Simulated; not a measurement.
# InTl, PBE with spin-orbit coupling: a self-consistent calculation at fixed positions

Program: an electronic-structure code (development build), plane waves with its own PAW datasets. The cell is a known structure type with other elements put in, at an estimated volume. It was generated, and needn't be a real material.

## Input

Lengths are in Å, energies in eV and positions fractional. Keys for the starting density, mixing and convergence are left out.

```yaml
crystal:
  lattice:
    - [3.63092, 0.0, 0.0]
    - [-1.81546, 3.144476, 0.0]
    - [-1.81546, 1.048159, 4.461732]
  atoms:
    - { symbol: In, position: [0.5, 0.5, 0.5] }
    - { symbol: Tl, position: [0.0, 0.0, 0.0] }
kpoints:
  mp_grid: { grid: [6, 6, 4], shift: [0.0, 0.0, 0.5] }
magnetization:
  noncollinear: true
  spin_orbit: true
scf:
  occupations: { method: fermi_dirac }
hamiltonian:
  pseudopotentials: { kind: paw_fr }
  xc: pbe
basis:
  ecutwfc: 420
```

## Result

- Free energy: -17079.4309 eV per cell, -8539.7154 eV per atom (its zero depends on the PAW datasets)
- Energy extrapolated to zero smearing: -17079.4105 eV per cell
- Valence electrons: 26
- k-points at the start of the run: 42
- Spin: spinor wavefunctions, with every site's spin moment under 0.01 μB

Electrons near each atom are the smooth valence density's integral over a sphere (radii in Å: In 1.40, Tl 1.40). The spheres may overlap, only waves up to 11 Å⁻¹ are summed, and the values aren't ionic charges.

| Atom | Electrons |
|---|---|
| In 1 | 11.44 |
| Tl 2 | 11.38 |

Long-wave Fourier components of the smooth valence density, as its integral over the cell times exp(-iG·r), in electrons:

| h k l | d, Å | Re | Im |
|---|---|---|---|
| 0 0 1 | 4.462 | -0.33 | 0.00 |
| 0 1 0 | 3.061 | -0.61 | 0.00 |
| 1 0 0 | 3.061 | -0.61 | 0.00 |
| 1 -1 -1 | 3.061 | -0.61 | 0.00 |
| 0 1 1 | 2.846 | 13.7 | 0.00 |
| 1 0 -1 | 2.846 | 13.7 | 0.00 |
| 1 -1 0 | 2.846 | 13.7 | 0.00 |
| 0 1 -1 | 2.292 | 10.5 | 0.00 |
| 1 0 1 | 2.292 | 10.5 | 0.00 |
| 1 -1 -2 | 2.292 | 10.5 | 0.00 |
| 0 0 2 | 2.231 | 10.0 | 0.00 |
| 0 1 2 | 2.038 | -0.96 | 0.00 |
| 1 0 -2 | 2.038 | -0.96 | 0.00 |
| 1 -1 1 | 2.038 | -0.96 | 0.00 |

This state isn't known to be the ground state.
